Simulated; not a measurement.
# HgSnCu2S4, r2SCAN +U: a self-consistent calculation at fixed positions

Program: an electronic-structure code (development build), plane waves with its own PAW datasets. The cell is strained, with displaced atoms. It was generated, and needn't be a real material.

## Input

Lengths are in Å, energies in eV and positions fractional. Keys for the starting density, mixing and convergence are left out.

```yaml
crystal:
  lattice:
    - [0.021246, 5.776798, 0.098072]
    - [5.519339, 0.021246, -0.032247]
    - [2.801674, 2.803583, -5.444111]
  atoms:
    - { symbol: Hg, position: [0.997113, 0.989272, 0.007495] }
    - { symbol: Sn, position: [0.490868, 0.498397, 0.003082] }
    - { symbol: Cu, position: [0.24736, 0.751956, 0.500575] }
    - { symbol: Cu, position: [0.751647, 0.252453, 0.495592] }
    - { symbol: S, position: [0.605691, 0.613744, 0.263863] }
    - { symbol: S, position: [0.404695, 0.876128, 0.730891] }
    - { symbol: S, position: [0.128386, 0.115111, 0.278275] }
    - { symbol: S, position: [0.874157, 0.398944, 0.717787] }
kpoints:
  mp_grid: { grid: [4, 4, 4], shift: [0.5, 0.0, 0.5] }
magnetization:
  spin_polarized: true
scf:
  occupations: { method: fermi_dirac }
hamiltonian:
  pseudopotentials: { kind: paw }
  xc: r2scan
  hubbard:
    projectors: all-electron-ortho-atomic
    sites: [{ species: Cu, l: d, u_eff: 6.63 }]
    double_counting: amf
basis:
  ecutwfc: 500
```

## Result

- Free energy: -36755.0619 eV per cell, -4594.3827 eV per atom (its zero depends on the PAW datasets)
- Energy extrapolated to zero smearing: -36755.0588 eV per cell
- Valence electrons: 96
- k-points at the start of the run: 32
- Spin: collinear, with every site's spin moment under 0.01 μB

Electrons near each atom are the smooth valence density's integral over a sphere (radii in Å: Hg 1.40, Sn 1.40, Cu 1.40, S 1.32). The spheres may overlap, only waves up to 11 Å⁻¹ are summed, and the values aren't ionic charges.

| Atom | Electrons |
|---|---|
| Hg 1 | 18.57 |
| Sn 2 | 12.33 |
| Cu 3 | 18.61 |
| Cu 4 | 18.59 |
| S 5 | 5.43 |
| S 6 | 5.45 |
| S 7 | 5.43 |
| S 8 | 5.37 |

Long-wave Fourier components of the smooth valence density, as its integral over the cell times exp(-iG·r), in electrons:

| h k l | d, Å | Re | Im |
|---|---|---|---|
| 0 0 1 | 5.474 | -9.01 | -1.45 |
| 1 0 0 | 5.182 | 5.09 | -0.13 |
| 1 0 1 | 5.036 | 4.15 | -1.02 |
| 0 1 1 | 4.952 | 4.62 | 0.56 |
| 0 1 0 | 4.905 | 5.02 | 1.45 |
| 1 1 1 | 4.005 | -7.49 | 1.07 |
| 1 -1 0 | 3.974 | -7.49 | -0.86 |
| 1 -1 -1 | 3.266 | 52.5 | 12.5 |
| 1 1 0 | 3.256 | 51.7 | -10.5 |
| 1 1 2 | 3.209 | 51.7 | 12.0 |
| 1 -1 1 | 3.168 | 51.2 | -11.3 |
| 1 0 -1 | 3.134 | 4.15 | 0.28 |
| 0 1 2 | 3.061 | 5.78 | 0.22 |
| 1 0 2 | 3.038 | 5.51 | -1.16 |

This state isn't known to be the ground state.
